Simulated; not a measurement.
# Cl4Sr6O10Co4, PBE: a self-consistent calculation at fixed positions

Program: an electronic-structure code (development build), plane waves with its own PAW datasets. The cell is a slab in vacuum. It was generated, and needn't be a real material.

## Input

Lengths are in Å, energies in eV and positions fractional. Keys for the starting density, mixing and convergence are left out.

```yaml
crystal:
  lattice:
    - [3.718563, 0.0, 0.0]
    - [0.189112, -3.961521, 0.0]
    - [0.0, 0.0, 40.1034192]
  atoms:
    - { symbol: Cl, position: [0.464483, 0.769478, 0.43294257] }
    - { symbol: Cl, position: [0.666478, 0.366524, 0.73698841] }
    - { symbol: Cl, position: [0.892035, 0.27987, 0.48679301] }
    - { symbol: Cl, position: [0.118736, 0.868152, 0.788048] }
    - { symbol: Sr, position: [0.16208, 0.182912, 0.211952] }
    - { symbol: Sr, position: [0.355055, 0.792665, 0.51564273] }
    - { symbol: Sr, position: [0.975376, 0.242804, 0.40083092] }
    - { symbol: Sr, position: [0.179448, 0.850158, 0.70651575] }
    - { symbol: Sr, position: [0.090703, 0.206117, 0.30757944] }
    - { symbol: Sr, position: [0.299512, 0.810362, 0.61194736] }
    - { symbol: O, position: [0.565575, 0.736409, 0.30655964] }
    - { symbol: O, position: [0.77444, 0.324062, 0.61004338] }
    - { symbol: O, position: [0.651513, 0.201577, 0.2531794] }
    - { symbol: O, position: [0.851826, 0.796688, 0.55536675] }
    - { symbol: O, position: [0.136079, 0.708291, 0.25351398] }
    - { symbol: O, position: [0.36961, 0.28998, 0.55777305] }
    - { symbol: O, position: [0.537848, 0.237211, 0.36224179] }
    - { symbol: O, position: [0.72521, 0.853815, 0.66541236] }
    - { symbol: O, position: [0.020484, 0.732585, 0.36070719] }
    - { symbol: O, position: [0.225367, 0.328097, 0.66406512] }
    - { symbol: Co, position: [0.537116, 0.744766, 0.35609177], spin: 3.0 }
    - { symbol: Co, position: [0.736809, 0.338572, 0.65844328], spin: 3.0 }
    - { symbol: Co, position: [0.624347, 0.7036, 0.25805803], spin: -3.0 }
    - { symbol: Co, position: [0.812594, 0.307894, 0.56369289], spin: -3.0 }
kpoints:
  mp_grid: { grid: [5, 5, 1], shift: [0.5, 0.0, 0.0] }
magnetization:
  spin_polarized: true
scf:
  occupations: { method: fermi_dirac }
hamiltonian:
  pseudopotentials: { kind: paw }
  xc: pbe
efield:
  axis: 3
  dipole_correction: true
  amplitude: 0.118
basis:
  ecutwfc: 420
```

## Result

- Free energy: -51778.7822 eV per cell, -2157.4493 eV per atom (its zero depends on the PAW datasets)
- Energy extrapolated to zero smearing: -51778.4969 eV per cell
- Valence electrons: 216
- k-points at the start of the run: 13
- Spin: collinear

Electrons near each atom are the smooth valence density's integral over a sphere (radii in Å: Cl 1.28, Sr 1.40, O 0.95, Co 1.39). The spheres may overlap, only waves up to 11 Å⁻¹ are summed, and the values aren't ionic charges. The spin moments are the program's own, from other spheres that don't overlap.

| Atom | Electrons | Spin moment, μB |
|---|---|---|
| Cl 1 | 6.27 | 0.02 |
| Cl 2 | 6.22 | 0.07 |
| Cl 3 | 6.29 | -0.01 |
| Cl 4 | 5.90 | 0.72 |
| Sr 5 | 8.09 | 0.01 |
| Sr 6 | 8.14 | 0.00 |
| Sr 7 | 8.20 | 0.00 |
| Sr 8 | 8.13 | 0.00 |
| Sr 9 | 8.02 | 0.00 |
| Sr 10 | 8.03 | 0.00 |
| O 11 | 5.64 | 0.00 |
| O 12 | 5.68 | -0.01 |
| O 13 | 5.65 | -0.08 |
| O 14 | 5.65 | -0.10 |
| O 15 | 5.69 | -0.17 |
| O 16 | 5.75 | -0.20 |
| O 17 | 5.68 | 0.09 |
| O 18 | 5.66 | 0.11 |
| O 19 | 5.70 | 0.19 |
| O 20 | 5.68 | 0.21 |
| Co 21 | 17.30 | 1.85 |
| Co 22 | 17.30 | 1.87 |
| Co 23 | 17.36 | -1.74 |
| Co 24 | 17.70 | -1.70 |

Long-wave Fourier components of the smooth valence density, as its integral over the cell times exp(-iG·r), in electrons:

| h k l | d, Å | Re | Im |
|---|---|---|---|
| 0 0 1 | 40.103 | -110 | -15.4 |
| 0 0 2 | 20.052 | -41.5 | -14.3 |
| 0 0 3 | 13.368 | 49.5 | 39.5 |
| 0 0 4 | 10.026 | 0.14 | -18.7 |
| 0 0 5 | 8.021 | 2.38 | 0.33 |
| 0 0 6 | 6.684 | -7.55 | -22.5 |
| 0 0 7 | 5.729 | -14.2 | 39.3 |
| 0 0 8 | 5.013 | 9.83 | -10.0 |
| 0 0 9 | 4.456 | 24.7 | -27.1 |
| 0 0 10 | 4.010 | -40.2 | 25.5 |
| 0 1 0 | 3.962 | -6.93 | 1.53 |
| 0 1 1 | 3.942 | 33.1 | 3.30 |
| 0 1 -1 | 3.942 | -18.5 | 10.4 |
| 0 1 2 | 3.886 | -33.0 | -8.02 |

This state isn't known to be the ground state.
